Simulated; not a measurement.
# CuN, a composed functional: a self-consistent calculation at fixed positions

Program: an electronic-structure code (development build), plane waves with its own PAW datasets. The cell is a known structure type with other elements put in, at an estimated volume. It was generated, and needn't be a real material.

## Input

Lengths are in Å, energies in eV and positions fractional. Keys for the starting density, mixing and convergence are left out.

```yaml
crystal:
  lattice:
    - [0.0, 2.08499087, 2.08499087]
    - [2.08499087, 0.0, 2.08499087]
    - [2.08499087, 2.08499087, 0.0]
  atoms:
    - { symbol: Cu, position: [0.5, 0.5, 0.5], spin: 1.0 }
    - { symbol: "N", position: [0.0, 0.0, 0.0], spin: 0.0 }
kpoints:
  mp_grid: { grid: [7, 7, 7], shift: [0, 0, 0] }
magnetization:
  spin_polarized: true
scf:
  occupations: { method: fermi_dirac }
hamiltonian:
  pseudopotentials: { kind: paw }
  xc:
    exchange: pbe
    correlation: pbe
    exx: { coeff: 0.404, omega: 0.22 }
basis:
  ecutwfc: 420
```

## Result

- Free energy: -7004.4456 eV per cell, -3502.2228 eV per atom (its zero depends on the PAW datasets)
- Energy extrapolated to zero smearing: -7004.4422 eV per cell
- Valence electrons: 24
- k-points at the start of the run: 20
- Spin: collinear
- Total spin moment of the cell: about 2.0 μB

Electrons near each atom are the smooth valence density's integral over a sphere (radii in Å: Cu 1.40, N 1.02). The spheres may overlap, only waves up to 11 Å⁻¹ are summed, and the values aren't ionic charges. The spin moments are the program's own, from other spheres that don't overlap.

| Atom | Electrons | Spin moment, μB |
|---|---|---|
| Cu 1 | 19.01 | 0.87 |
| N 2 | 4.82 | 1.03 |

Long-wave Fourier components of the smooth valence density, as its integral over the cell times exp(-iG·r), in electrons:

| h k l | d, Å | Re | Im |
|---|---|---|---|
| 0 0 1 | 2.408 | -10.2 | 0.00 |
| 0 1 0 | 2.408 | -10.2 | 0.00 |
| 1 0 0 | 2.408 | -10.2 | 0.00 |
| 1 1 1 | 2.408 | -10.2 | 0.00 |
| 0 1 1 | 2.085 | 13.9 | 0.00 |
| 1 0 1 | 2.085 | 13.9 | 0.00 |
| 1 1 0 | 2.085 | 13.9 | 0.00 |
| 0 1 -1 | 1.474 | 9.40 | 0.00 |
| 1 0 -1 | 1.474 | 9.40 | 0.00 |
| 1 1 2 | 1.474 | 9.41 | 0.00 |
| 1 2 1 | 1.474 | 9.40 | 0.00 |
| 1 -1 0 | 1.474 | 9.41 | 0.00 |
| 2 1 1 | 1.474 | 9.40 | 0.00 |
| 0 1 2 | 1.257 | -6.30 | 0.00 |

This state isn't known to be the ground state.
